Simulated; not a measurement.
# Ag2Sc2As4, a composed functional: a self-consistent calculation at fixed positions

Program: an electronic-structure code (development build), plane waves with its own PAW datasets. The cell is a known structure type with other elements put in, at an estimated volume. It was generated, and needn't be a real material.

## Input

Lengths are in Å, energies in eV and positions fractional. Keys for the starting density, mixing and convergence are left out.

```yaml
crystal:
  lattice:
    - [1.849859, 3.204048, 0.0]
    - [-1.849859, 3.204048, 0.0]
    - [0.0, 0.0, 14.17439]
  atoms:
    - { symbol: Ag, position: [0.3333, 0.3334, 0.25] }
    - { symbol: Ag, position: [0.6666, 0.6667, 0.75] }
    - { symbol: Sc, position: [0.0, 0.0, 0.0] }
    - { symbol: Sc, position: [0.0, 0.0, 0.5] }
    - { symbol: As, position: [0.3333, 0.3334, 0.0818] }
    - { symbol: As, position: [0.6666, 0.6667, 0.5818] }
    - { symbol: As, position: [0.3333, 0.3334, 0.4182] }
    - { symbol: As, position: [0.6667, 0.6667, 0.9182] }
kpoints:
  mp_grid: { grid: [6, 6, 2], shift: [0.0, 0.0, 0.5] }
magnetization:
  spin_polarized: false
scf:
  occupations: { method: fermi_dirac }
  lower_state_search: "off"
hamiltonian:
  pseudopotentials: { kind: paw }
  xc: { exchange: { slater: 0.16, rpw86: 0.84 }, correlation: lyp }
basis:
  ecutwfc: 420
```

## Result

- Free energy: -38932.0369 eV per cell, -4866.5046 eV per atom (its zero depends on the PAW datasets)
- Energy extrapolated to zero smearing: -38931.9297 eV per cell
- Valence electrons: 120
- k-points at the start of the run: 36
- Spin: not polarised

Electrons near each atom are the smooth valence density's integral over a sphere (radii in Å: Ag 1.40, Sc 1.40, As 1.40). The spheres may overlap, only waves up to 11 Å⁻¹ are summed, and the values aren't ionic charges.

| Atom | Electrons |
|---|---|
| Ag 1 | 18.12 |
| Ag 2 | 18.12 |
| Sc 3 | 10.38 |
| Sc 4 | 10.38 |
| As 5 | 14.46 |
| As 6 | 14.46 |
| As 7 | 14.46 |
| As 8 | 14.46 |

Long-wave Fourier components of the smooth valence density, as its integral over the cell times exp(-iG·r), in electrons:

| h k l | d, Å | Re | Im |
|---|---|---|---|
| 0 0 2 | 7.087 | 13.0 | 0.00 |
| 0 0 4 | 3.544 | 21.9 | 0.00 |
| 0 1 0 | 3.204 | -20.7 | 0.01 |
| 1 0 0 | 3.204 | -20.7 | -0.01 |
| 1 1 0 | 3.204 | -20.7 | 0.00 |
| 0 1 1 | 3.125 | -40.1 | 0.01 |
| 0 1 -1 | 3.125 | 40.1 | -0.01 |
| 1 0 1 | 3.125 | -40.1 | -0.01 |
| 1 0 -1 | 3.125 | 40.1 | 0.01 |
| 1 1 1 | 3.125 | 40.1 | 0.00 |
| 1 1 -1 | 3.125 | -40.1 | 0.01 |
| 0 1 2 | 2.920 | 14.6 | 0.00 |
| 0 1 -2 | 2.920 | 14.6 | 0.00 |
| 1 0 2 | 2.920 | 14.6 | 0.01 |

This state isn't known to be the ground state.
